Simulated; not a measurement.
# Co2Ce2Si4, PBE: a self-consistent calculation at fixed positions

Program: an electronic-structure code (development build), plane waves with its own PAW datasets. The cell is disordered. It was generated, and needn't be a real material.

## Input

Lengths are in Å, energies in eV and positions fractional. Keys for the starting density, mixing and convergence are left out.

```yaml
crystal:
  lattice:
    - [5.868907, -0.051811, -1.004629]
    - [0.439001, 5.367222, 0.562874]
    - [0.205509, -0.345792, 4.730593]
  atoms:
    - { symbol: Co, position: [0.604663, 0.096178, 0.024092] }
    - { symbol: Co, position: [0.372139, 0.828657, 0.620304] }
    - { symbol: Ce, position: [0.847685, 0.905355, 0.566996] }
    - { symbol: Ce, position: [0.28671, 0.339276, 0.442231] }
    - { symbol: Si, position: [0.067037, 0.739091, 0.107772] }
    - { symbol: Si, position: [0.204809, 0.08587, 0.940105] }
    - { symbol: Si, position: [0.722289, 0.48436, 0.875571] }
    - { symbol: Si, position: [0.462357, 0.702261, 0.101908] }
kpoints:
  mp_grid: { grid: [3, 4, 4], shift: [0.5, 0.0, 0.0] }
magnetization:
  spin_polarized: false
scf:
  occupations: { method: methfessel_paxton, width: 0.1225 }
  lower_state_search: "off"
hamiltonian:
  pseudopotentials: { kind: paw }
  xc: pbe
basis:
  ecutwfc: 420
```

## Result

- Free energy: -25946.6291 eV per cell, -3243.3286 eV per atom (its zero depends on the PAW datasets)
- Energy extrapolated to zero smearing: -25946.6308 eV per cell
- Valence electrons: 74
- k-points at the start of the run: 26
- Spin: not polarised

Electrons near each atom are the smooth valence density's integral over a sphere (radii in Å: Co 1.39, Ce 1.40, Si 1.40). The spheres may overlap, only waves up to 11 Å⁻¹ are summed, and the values aren't ionic charges.

| Atom | Electrons |
|---|---|
| Co 1 | 16.76 |
| Co 2 | 16.79 |
| Ce 3 | 9.47 |
| Ce 4 | 9.49 |
| Si 5 | 3.66 |
| Si 6 | 3.77 |
| Si 7 | 3.33 |
| Si 8 | 3.74 |

Long-wave Fourier components of the smooth valence density, as its integral over the cell times exp(-iG·r), in electrons:

| h k l | d, Å | Re | Im |
|---|---|---|---|
| 1 0 0 | 5.898 | -19.9 | -4.95 |
| 0 1 0 | 5.402 | 21.2 | 6.02 |
| 0 0 1 | 4.706 | -2.76 | 8.07 |
| 1 1 0 | 4.105 | -2.96 | 8.15 |
| 1 0 -1 | 3.930 | -8.14 | 18.6 |
| 1 -1 0 | 3.872 | -14.5 | 5.95 |
| 0 1 1 | 3.625 | -5.62 | -7.48 |
| 0 1 -1 | 3.477 | 14.6 | -18.9 |
| 1 0 1 | 3.470 | -2.51 | 12.1 |
| 1 1 -1 | 3.184 | -13.9 | 7.38 |
| 1 -1 -1 | 3.172 | -10.7 | -0.90 |
| 1 1 1 | 3.011 | 7.74 | 15.7 |
| 2 0 0 | 2.949 | -3.06 | 5.24 |
| 1 -1 1 | 2.836 | -11.6 | -10.8 |

This state isn't known to be the ground state.
